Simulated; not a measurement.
# PbGeS4Li6Ca2, PBE: a self-consistent calculation at fixed positions

Program: an electronic-structure code (development build), plane waves with its own PAW datasets. The cell is a stack of two films. It was generated, and needn't be a real material.

## Input

Lengths are in Å, energies in eV and positions fractional. Keys for the starting density, mixing and convergence are left out.

```yaml
crystal:
  lattice:
    - [6.241006, -0.003153, -0.003139]
    - [2.855857, 5.542176, 0.001888]
    - [-0.005461, 0.006518, 10.874074]
  atoms:
    - { symbol: Pb, position: [0.861632, 0.10061, 0.172346] }
    - { symbol: Ge, position: [0.176243, 0.376867, 0.395651] }
    - { symbol: S, position: [0.388743, 0.008178, 0.09398] }
    - { symbol: S, position: [0.959972, 0.590498, 0.22805] }
    - { symbol: S, position: [0.552132, 0.370394, 0.355056] }
    - { symbol: S, position: [0.180017, 0.04037, 0.398313] }
    - { symbol: Li, position: [0.244672, 0.459482, 0.053548] }
    - { symbol: Li, position: [0.510269, 0.778447, 0.276803] }
    - { symbol: Li, position: [0.021607, 0.244503, 0.594296] }
    - { symbol: Li, position: [0.048442, 0.724861, 0.597194] }
    - { symbol: Li, position: [0.518599, 0.254712, 0.606596] }
    - { symbol: Li, position: [0.235749, 0.387488, 0.832946] }
    - { symbol: Ca, position: [0.499092, 0.749274, 0.788079] }
    - { symbol: Ca, position: [0.855728, 0.104948, 0.900422] }
kpoints:
  mp_grid: { grid: [3, 3, 2], shift: [0.5, 0.5, 0.5] }
magnetization:
  spin_polarized: false
scf:
  occupations: { method: fermi_dirac }
  lower_state_search: "off"
hamiltonian:
  pseudopotentials: { kind: paw }
  xc: pbe
basis:
  ecutwfc: 420
```

## Result

- Free energy: -24676.0834 eV per cell, -1762.5774 eV per atom (its zero depends on the PAW datasets)
- Energy extrapolated to zero smearing: -24675.9907 eV per cell
- Valence electrons: 90
- k-points at the start of the run: 9
- Spin: not polarised

Electrons near each atom are the smooth valence density's integral over a sphere (radii in Å: Pb 1.40, Ge 1.40, S 1.32, Li 1.40, Ca 1.40). The spheres may overlap, only waves up to 11 Å⁻¹ are summed, and the values aren't ionic charges.

| Atom | Electrons |
|---|---|
| Pb 1 | 11.86 |
| Ge 2 | 13.24 |
| S 3 | 5.14 |
| S 4 | 5.29 |
| S 5 | 5.26 |
| S 6 | 5.46 |
| Li 7 | 2.55 |
| Li 8 | 2.82 |
| Li 9 | 2.60 |
| Li 10 | 2.37 |
| Li 11 | 2.42 |
| Li 12 | 2.49 |
| Ca 13 | 8.27 |
| Ca 14 | 8.34 |

Long-wave Fourier components of the smooth valence density, as its integral over the cell times exp(-iG·r), in electrons:

| h k l | d, Å | Re | Im |
|---|---|---|---|
| 0 0 1 | 10.874 | -0.49 | -18.3 |
| 1 0 0 | 5.549 | 8.28 | -6.46 |
| 0 1 0 | 5.544 | 4.51 | -16.8 |
| 0 0 2 | 5.437 | -9.72 | 11.7 |
| 1 1 0 | 5.325 | 1.13 | 0.83 |
| 1 0 -1 | 4.946 | 1.02 | 24.8 |
| 0 1 1 | 4.941 | 3.25 | 5.64 |
| 1 0 1 | 4.940 | -4.27 | 4.02 |
| 0 1 -1 | 4.936 | 25.8 | 4.29 |
| 1 1 -1 | 4.783 | 5.98 | -4.80 |
| 1 1 1 | 4.782 | 16.4 | 3.77 |
| 1 0 -2 | 3.886 | -5.44 | -6.84 |
| 0 1 2 | 3.884 | 5.92 | -20.1 |
| 1 0 2 | 3.881 | 14.9 | -11.0 |

This state isn't known to be the ground state.
